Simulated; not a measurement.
# Ir2Mo2, r2SCAN: a self-consistent calculation at fixed positions

Program: an electronic-structure code (development build), plane waves with its own PAW datasets. The cell matches entry 1523679 of the Crystallography Open Database, at 0.970 times its volume per atom.

## Input

Lengths are in Å, energies in eV and positions fractional. Keys for the starting density, mixing and convergence are left out.

```yaml
crystal:
  lattice:
    - [4.38483117, 0.0, 0.0]
    - [0.0, 2.72455529, 0.0]
    - [0.0, 0.0, 4.75609143]
  atoms:
    - { symbol: Ir, position: [0.25, 0.5, 0.667] }
    - { symbol: Ir, position: [0.75, 0.5, 0.333] }
    - { symbol: Mo, position: [0.25, 0.0, 0.167] }
    - { symbol: Mo, position: [0.75, 0.0, 0.833] }
kpoints:
  mp_grid: { grid: [4, 7, 4], shift: [0.0, 0.0, 0.5] }
magnetization:
  spin_polarized: false
scf:
  occupations: { method: fermi_dirac }
  lower_state_search: "off"
hamiltonian:
  pseudopotentials: { kind: paw }
  xc: r2scan
basis:
  ecutwfc: 500
```

## Result

- Free energy: -33833.9495 eV per cell, -8458.4874 eV per atom (its zero depends on the PAW datasets)
- Energy extrapolated to zero smearing: -33833.9122 eV per cell
- Valence electrons: 62
- k-points at the start of the run: 24
- Spin: not polarised

Electrons near each atom are the smooth valence density's integral over a sphere (radii in Å: Ir 1.40, Mo 1.40). The spheres may overlap, only waves up to 11 Å⁻¹ are summed, and the values aren't ionic charges.

| Atom | Electrons |
|---|---|
| Ir 1 | 16.38 |
| Ir 2 | 16.38 |
| Mo 3 | 13.01 |
| Mo 4 | 13.01 |

Long-wave Fourier components of the smooth valence density, as its integral over the cell times exp(-iG·r), in electrons:

| h k l | d, Å | Re | Im |
|---|---|---|---|
| 0 0 1 | 4.756 | -2.70 | 0.00 |
| 1 0 1 | 3.224 | 4.11 | 0.00 |
| 1 0 -1 | 3.224 | -4.11 | 0.00 |
| 0 1 0 | 2.725 | -4.16 | 0.00 |
| 0 0 2 | 2.378 | -13.4 | 0.00 |
| 0 1 1 | 2.364 | 13.1 | 0.00 |
| 0 1 -1 | 2.364 | 13.1 | 0.00 |
| 2 0 0 | 2.192 | -23.3 | 0.00 |
| 1 0 2 | 2.090 | -18.6 | 0.00 |
| 1 0 -2 | 2.090 | 18.6 | 0.00 |
| 1 1 1 | 2.081 | -18.6 | 0.00 |
| 1 1 -1 | 2.081 | 18.6 | 0.00 |
| 1 -1 1 | 2.081 | -18.6 | 0.00 |
| 1 -1 -1 | 2.081 | 18.6 | 0.00 |

This state isn't known to be the ground state.
